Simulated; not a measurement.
# Cu2Si2Sm2, PBE: a self-consistent calculation at fixed positions

Program: an electronic-structure code (development build), plane waves with its own PAW datasets. The cell is strained, with displaced atoms. It was generated, and needn't be a real material.

## Input

Lengths are in Å, energies in eV and positions fractional. Keys for the starting density, mixing and convergence are left out.

```yaml
crystal:
  lattice:
    - [4.130003, 0.076161, 0.016779]
    - [-1.999044, 3.541415, -0.100296]
    - [0.030748, -0.194472, 7.879516]
  atoms:
    - { symbol: Cu, position: [0.348322, 0.670066, 0.226927], spin: 1, spin_axis: [1.0, 0.0, 0.0] }
    - { symbol: Cu, position: [0.667197, 0.348095, 0.75394], spin: 1, spin_axis: [-0.5, 0.86602, 0.0] }
    - { symbol: Si, position: [0.398615, 0.758893, 0.778027] }
    - { symbol: Si, position: [0.722855, 0.386705, 0.268001] }
    - { symbol: Sm, position: [0.059053, 0.080063, 0.982515], spin: 5, spin_axis: [-0.49999, -0.86603, 0.0] }
    - { symbol: Sm, position: [0.00502, 0.093943, 0.515801], spin: 5, spin_axis: [1.0, 1.0e-05, 0.0] }
kpoints:
  mp_grid: { grid: [5, 5, 3], shift: [0.0, 0.0, 0.5] }
magnetization:
  noncollinear: true
  spin_orbit: false
scf:
  occupations: { method: fermi_dirac, width: 0.0214 }
hamiltonian:
  pseudopotentials: { kind: paw }
  xc: pbe
basis:
  ecutwfc: 420
```

## Result

- Free energy: -31012.8588 eV per cell, -5168.8098 eV per atom (its zero depends on the PAW datasets)
- Energy extrapolated to zero smearing: -31012.8379 eV per cell
- Valence electrons: 78
- k-points at the start of the run: 38
- Spin: spinor wavefunctions
- Total spin moment of the cell: about (0.1, 0.0, 0.0) μB

Electrons near each atom are the smooth valence density's integral over a sphere (radii in Å: Cu 1.40, Si 1.40, Sm 1.40). The spheres may overlap, only waves up to 11 Å⁻¹ are summed, and the values aren't ionic charges. The spin moments are the program's own, under a smooth weight round each atom that overlaps its neighbours', so an atom can show some of a neighbour's spin and they needn't add up to the total.

| Atom | Electrons | Spin moment (x, y, z), μB |
|---|---|---|
| Cu 1 | 18.71 | -0.02, -0.01, 0.00 |
| Cu 2 | 18.92 | 0.01, 0.01, 0.00 |
| Si 3 | 3.70 | 0.00, 0.00, 0.00 |
| Si 4 | 3.40 | -0.01, 0.00, 0.00 |
| Sm 5 | 13.83 | -4.48, -2.56, 0.00 |
| Sm 6 | 13.77 | 4.51, 2.59, 0.00 |

Long-wave Fourier components of the smooth valence density, as the integral over the cell of the density times exp(-iG·r), in electrons:

| h k l | d, Å | Re | Im |
|---|---|---|---|
| 0 0 1 | 7.872 | 3.29 | 3.15 |
| 0 0 2 | 3.936 | -14.1 | -2.40 |
| 1 0 0 | 3.634 | 1.20 | -2.54 |
| 0 1 0 | 3.574 | -0.42 | -9.02 |
| 1 -1 0 | 3.518 | 3.20 | 6.43 |
| 1 0 -1 | 3.321 | 20.5 | -7.10 |
| 0 1 -1 | 3.318 | -24.9 | 1.34 |
| 1 0 1 | 3.277 | -25.0 | -2.78 |
| 1 -1 1 | 3.252 | 24.4 | 0.05 |
| 0 1 1 | 3.194 | 23.3 | 3.90 |
| 1 -1 -1 | 3.174 | -24.0 | -3.45 |
| 0 1 -2 | 2.715 | 24.2 | -10.1 |
| 1 0 -2 | 2.693 | 33.1 | -6.18 |
| 1 -1 2 | 2.667 | 30.8 | 7.10 |

This state isn't known to be the ground state. An open f shell has many self-consistent states, and a run often ends in a higher one.
